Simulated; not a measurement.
# Cs2Cl8, r2SCAN: a self-consistent calculation at fixed positions

Program: an electronic-structure code (development build), plane waves with its own PAW datasets. The cell is a known structure type with other elements put in, then strained and with its atoms displaced. It was generated, and needn't be a real material.

## Input

Lengths are in Å, energies in eV and positions fractional. Keys for the starting density, mixing and convergence are left out.

```yaml
crystal:
  lattice:
    - [3.586642, 6.254033, -0.021644]
    - [-3.730164, 6.336896, -0.059076]
    - [0.032108, -0.039975, 6.427818]
  atoms:
    - { symbol: Cs, position: [0.329836, 0.331127, 0.748148] }
    - { symbol: Cs, position: [0.665476, 0.671149, 0.254136] }
    - { symbol: Cl, position: [0.994816, 0.001377, 0.999166] }
    - { symbol: Cl, position: [0.999717, 0.005602, 0.507701] }
    - { symbol: Cl, position: [0.155311, 0.6834, 0.27624] }
    - { symbol: Cl, position: [0.313695, 0.842002, 0.774422] }
    - { symbol: Cl, position: [0.162821, 0.157343, 0.28103] }
    - { symbol: Cl, position: [0.843221, 0.315983, 0.775958] }
    - { symbol: Cl, position: [0.68481, 0.159457, 0.280131] }
    - { symbol: Cl, position: [0.83874, 0.839238, 0.78429] }
kpoints:
  mp_grid: { grid: [3, 3, 3], shift: [0.5, 0.0, 0.0] }
magnetization:
  spin_polarized: false
scf:
  occupations: { method: fermi_dirac }
  lower_state_search: "off"
hamiltonian:
  pseudopotentials: { kind: paw }
  xc: r2scan
basis:
  ecutwfc: 500
```

## Result

- Free energy: -20043.9988 eV per cell, -2004.3999 eV per atom (its zero depends on the PAW datasets)
- Energy extrapolated to zero smearing: -20043.7378 eV per cell
- Valence electrons: 74
- k-points at the start of the run: 14
- Spin: not polarised

Electrons near each atom are the smooth valence density's integral over a sphere (radii in Å: Cs 1.40, Cl 1.28). The spheres may overlap, only waves up to 11 Å⁻¹ are summed, and the values aren't ionic charges.

| Atom | Electrons |
|---|---|
| Cs 1 | 6.67 |
| Cs 2 | 6.67 |
| Cl 3 | 6.03 |
| Cl 4 | 6.03 |
| Cl 5 | 6.10 |
| Cl 6 | 6.09 |
| Cl 7 | 6.10 |
| Cl 8 | 6.11 |
| Cl 9 | 6.09 |
| Cl 10 | 6.10 |

Long-wave Fourier components of the smooth valence density, as its integral over the cell times exp(-iG·r), in electrons:

| h k l | d, Å | Re | Im |
|---|---|---|---|
| 0 0 1 | 6.427 | -0.36 | 0.29 |
| 0 1 0 | 6.388 | 13.4 | -0.18 |
| 1 1 0 | 6.294 | 12.6 | -0.10 |
| 1 0 0 | 6.263 | 13.3 | 0.05 |
| 0 1 -1 | 4.565 | -1.52 | 1.64 |
| 1 1 -1 | 4.525 | 0.98 | -0.91 |
| 0 1 1 | 4.497 | 1.60 | 1.95 |
| 1 0 1 | 4.491 | 1.61 | 2.09 |
| 1 0 -1 | 4.481 | -1.12 | 1.28 |
| 1 1 1 | 4.469 | -1.05 | -0.43 |
| 1 2 0 | 3.676 | 7.94 | -0.47 |
| 1 -1 0 | 3.658 | 8.03 | 0.27 |
| 2 1 0 | 3.605 | 7.84 | 0.35 |
| 0 0 2 | 3.214 | -20.8 | 7.81 |

This state isn't known to be the ground state.
